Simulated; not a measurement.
# Ni2Sb4, a composed functional: a self-consistent calculation at fixed positions

Program: an electronic-structure code (development build), plane waves with its own PAW datasets. The cell is a known structure type with other elements put in, then strained and with its atoms displaced. It was generated, and needn't be a real material.

## Input

Lengths are in Å, energies in eV and positions fractional. Keys for the starting density, mixing and convergence are left out.

```yaml
crystal:
  lattice:
    - [3.885908, -0.047693, 0.085405]
    - [-0.065126, 5.095216, -0.127674]
    - [0.138558, -0.151686, 6.190572]
  atoms:
    - { symbol: Ni, position: [0.000181, 0.01583, 0.996353] }
    - { symbol: Ni, position: [0.514152, 0.505572, 0.50172] }
    - { symbol: Sb, position: [0.999761, 0.224182, 0.355283] }
    - { symbol: Sb, position: [0.473042, 0.286658, 0.858344] }
    - { symbol: Sb, position: [0.998528, 0.781971, 0.623786] }
    - { symbol: Sb, position: [0.502637, 0.710708, 0.14311] }
kpoints:
  mp_grid: { grid: [5, 4, 3], shift: [0.0, 0.5, 0.0] }
magnetization:
  spin_polarized: false
scf:
  occupations: { method: fermi_dirac }
  lower_state_search: "off"
hamiltonian:
  pseudopotentials: { kind: paw }
  xc:
    exchange: { pbe: { weight: 1.0, kappa: 0.776, mu: 0.1584 } }
    correlation: lyp
basis:
  ecutwfc: 420
```

## Result

- Free energy: -37334.6828 eV per cell, -6222.4471 eV per atom (its zero depends on the PAW datasets)
- Energy extrapolated to zero smearing: -37334.6461 eV per cell
- Valence electrons: 96
- k-points at the start of the run: 30
- Spin: not polarised

Electrons near each atom are the smooth valence density's integral over a sphere (radii in Å: Ni 1.38, Sb 1.40). The spheres may overlap, only waves up to 11 Å⁻¹ are summed, and the values aren't ionic charges.

| Atom | Electrons |
|---|---|
| Ni 1 | 17.98 |
| Ni 2 | 18.10 |
| Sb 3 | 13.28 |
| Sb 4 | 13.26 |
| Sb 5 | 13.27 |
| Sb 6 | 13.21 |

Long-wave Fourier components of the smooth valence density, as its integral over the cell times exp(-iG·r), in electrons:

| h k l | d, Å | Re | Im |
|---|---|---|---|
| 0 0 1 | 6.181 | -0.97 | -0.63 |
| 0 1 0 | 5.090 | -1.41 | -1.18 |
| 0 1 -1 | 4.026 | 24.1 | -3.62 |
| 1 0 0 | 3.882 | 0.21 | -0.17 |
| 0 1 1 | 3.838 | 24.9 | -2.64 |
| 1 0 1 | 3.354 | 5.13 | -2.81 |
| 1 0 -1 | 3.225 | 2.76 | -1.75 |
| 1 -1 0 | 3.122 | 37.1 | 1.10 |
| 0 0 2 | 3.090 | 21.7 | 0.09 |
| 1 1 0 | 3.052 | 33.2 | -2.94 |
| 1 -1 1 | 2.862 | 26.3 | 4.43 |
| 1 1 1 | 2.742 | -25.0 | -0.88 |
| 1 1 -1 | 2.732 | 24.1 | 0.31 |
| 1 -1 -1 | 2.717 | -22.6 | 1.49 |

This state isn't known to be the ground state.
